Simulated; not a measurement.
# DyH2, PBE: a self-consistent calculation at fixed positions

Program: an electronic-structure code (development build), plane waves with its own PAW datasets. The cell is a known structure type with other elements put in, at an estimated volume. It was generated, and needn't be a real material.

## Input

Lengths are in Å, energies in eV and positions fractional. Keys for the starting density, mixing and convergence are left out.

```yaml
crystal:
  lattice:
    - [0.0, 2.598759, 2.598759]
    - [2.598759, 0.0, 2.598759]
    - [2.598759, 2.598759, 0.0]
  atoms:
    - { symbol: Dy, position: [0.0, 0.0, 0.0] }
    - { symbol: H, position: [0.25, 0.25, 0.25] }
    - { symbol: H, position: [0.75, 0.75, 0.75] }
kpoints:
  mp_grid: { grid: [6, 6, 6], shift: [0.0, 0.0, 0.0] }
magnetization:
  spin_polarized: false
scf:
  occupations: { method: gaussian, width: 0.0176 }
  lower_state_search: "off"
hamiltonian:
  pseudopotentials: { kind: paw }
  xc: pbe
basis:
  ecutwfc: 420
```

## Result

- Free energy: -10634.9615 eV per cell, -3544.9872 eV per atom (its zero depends on the PAW datasets)
- Energy extrapolated to zero smearing: -10634.9563 eV per cell
- Valence electrons: 22
- k-points at the start of the run: 16
- Spin: not polarised

Electrons near each atom are the smooth valence density's integral over a sphere (radii in Å: Dy 1.40, H 0.66). The spheres may overlap, only waves up to 11 Å⁻¹ are summed, and the values aren't ionic charges.

| Atom | Electrons |
|---|---|
| Dy 1 | 17.90 |
| H 2 | 0.69 |
| H 3 | 0.69 |

Long-wave Fourier components of the smooth valence density, as its integral over the cell times exp(-iG·r), in electrons:

| h k l | d, Å | Re | Im |
|---|---|---|---|
| 0 0 1 | 3.001 | 12.7 | 0.00 |
| 0 1 0 | 3.001 | 12.7 | 0.00 |
| 1 0 0 | 3.001 | 12.7 | 0.00 |
| 1 1 1 | 3.001 | 12.7 | 0.00 |
| 0 1 1 | 2.599 | 9.98 | 0.00 |
| 1 0 1 | 2.599 | 9.98 | 0.00 |
| 1 1 0 | 2.599 | 9.98 | 0.00 |
| 0 1 -1 | 1.838 | 8.62 | 0.00 |
| 1 0 -1 | 1.838 | 8.62 | 0.00 |
| 1 1 2 | 1.838 | 8.62 | 0.00 |
| 1 -1 0 | 1.838 | 8.62 | 0.00 |
| 1 2 1 | 1.838 | 8.62 | 0.00 |
| 2 1 1 | 1.838 | 8.62 | 0.00 |
| 0 1 2 | 1.567 | 5.98 | 0.00 |

This state isn't known to be the ground state.
